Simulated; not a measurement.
# Ge4, r2SCAN: a self-consistent calculation at fixed positions

Program: an electronic-structure code (development build), plane waves with its own PAW datasets. The cell is a known structure type with other elements put in, then strained and with its atoms displaced. It was generated, and needn't be a real material.

## Input

Lengths are in Å, energies in eV and positions fractional. Keys for the starting density, mixing and convergence are left out.

```yaml
crystal:
  lattice:
    - [4.394728, -0.048466, -0.07975]
    - [-0.048466, 4.319639, -0.117018]
    - [-0.076477, -0.112215, 4.132548]
  atoms:
    - { symbol: Ge, position: [0.009432, 0.54985, 0.473565] }
    - { symbol: Ge, position: [0.513215, 0.034885, 0.497478] }
    - { symbol: Ge, position: [0.989489, 0.972632, 0.978364] }
    - { symbol: Ge, position: [0.486911, 0.542705, 0.021113] }
kpoints:
  mp_grid: { grid: [4, 4, 4], shift: [0.0, 0.0, 0.5] }
magnetization:
  spin_polarized: false
scf:
  occupations: { method: fermi_dirac }
  lower_state_search: "off"
hamiltonian:
  pseudopotentials: { kind: paw }
  xc: r2scan
basis:
  ecutwfc: 500
```

## Result

- Free energy: -17209.2575 eV per cell, -4302.3144 eV per atom (its zero depends on the PAW datasets)
- Energy extrapolated to zero smearing: -17209.2236 eV per cell
- Valence electrons: 56
- k-points at the start of the run: 32
- Spin: not polarised

Electrons near each atom are the smooth valence density's integral over a sphere (radii in Å: Ge 1.40). The spheres may overlap, only waves up to 11 Å⁻¹ are summed, and the values aren't ionic charges.

| Atom | Electrons |
|---|---|
| Ge 1 | 12.73 |
| Ge 2 | 12.70 |
| Ge 3 | 12.77 |
| Ge 4 | 12.69 |

Long-wave Fourier components of the smooth valence density, as its integral over the cell times exp(-iG·r), in electrons:

| h k l | d, Å | Re | Im |
|---|---|---|---|
| 1 0 0 | 4.392 | 0.04 | 0.08 |
| 0 1 0 | 4.314 | 0.52 | 5.99 |
| 0 0 1 | 4.126 | -0.03 | -1.99 |
| 1 -1 0 | 3.115 | -0.24 | -1.46 |
| 0 1 -1 | 3.067 | -0.72 | -0.56 |
| 1 0 -1 | 3.065 | 0.40 | -1.55 |
| 1 1 0 | 3.042 | 0.68 | 6.91 |
| 1 0 1 | 2.952 | -0.16 | 0.73 |
| 0 1 1 | 2.903 | 0.41 | 7.09 |
| 1 1 -1 | 2.527 | 32.9 | -6.72 |
| 1 -1 1 | 2.502 | 33.3 | 6.92 |
| 1 -1 -1 | 2.471 | 32.7 | 3.69 |
| 1 1 1 | 2.376 | 31.6 | -3.61 |
| 2 0 0 | 2.196 | 30.9 | 0.10 |

This state isn't known to be the ground state.
